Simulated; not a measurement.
# LaSn, PBE: a self-consistent calculation at fixed positions

Program: an electronic-structure code (development build), plane waves with its own PAW datasets. The cell is a known structure type with other elements put in, at an estimated volume. It was generated, and needn't be a real material.

## Input

Lengths are in Å, energies in eV and positions fractional. Keys for the starting density, mixing and convergence are left out.

```yaml
crystal:
  lattice:
    - [4.076204, 0.0, 0.0]
    - [0.0, 4.076204, 0.0]
    - [0.0, 0.0, 4.076204]
  atoms:
    - { symbol: La, position: [0.0, 0.0, 0.0] }
    - { symbol: Sn, position: [0.5, 0.5, 0.5] }
kpoints:
  mp_grid: { grid: [5, 5, 5], shift: [0.0, 0.0, 0.0] }
magnetization:
  spin_polarized: false
scf:
  occupations: { method: fermi_dirac }
  lower_state_search: "off"
hamiltonian:
  pseudopotentials: { kind: paw }
  xc: pbe
basis:
  ecutwfc: 420
```

## Result

- Free energy: -12275.5905 eV per cell, -6137.7952 eV per atom (its zero depends on the PAW datasets)
- Energy extrapolated to zero smearing: -12275.5466 eV per cell
- Valence electrons: 25
- k-points at the start of the run: 10
- Spin: not polarised

Electrons near each atom are the smooth valence density's integral over a sphere (radii in Å: La 1.40, Sn 1.40). The spheres may overlap, only waves up to 11 Å⁻¹ are summed, and the values aren't ionic charges.

| Atom | Electrons |
|---|---|
| La 1 | 8.15 |
| Sn 2 | 12.22 |

Long-wave Fourier components of the smooth valence density, as the integral over the cell of the density times exp(-iG·r), in electrons:

| h k l | d, Å | Re | Im |
|---|---|---|---|
| 0 0 1 | 4.076 | -4.20 | 0.00 |
| 0 1 0 | 4.076 | -4.20 | 0.00 |
| 1 0 0 | 4.076 | -4.20 | 0.00 |
| 0 1 1 | 2.882 | 11.5 | 0.00 |
| 0 1 -1 | 2.882 | 11.5 | 0.00 |
| 1 0 1 | 2.882 | 11.5 | 0.00 |
| 1 0 -1 | 2.882 | 11.5 | 0.00 |
| 1 1 0 | 2.882 | 11.5 | 0.00 |
| 1 -1 0 | 2.882 | 11.5 | 0.00 |
| 1 1 1 | 2.353 | -3.83 | 0.00 |
| 1 1 -1 | 2.353 | -3.83 | 0.00 |
| 1 -1 1 | 2.353 | -3.83 | 0.00 |
| 1 -1 -1 | 2.353 | -3.83 | 0.00 |
| 0 0 2 | 2.038 | 6.87 | 0.00 |

This state isn't known to be the ground state.
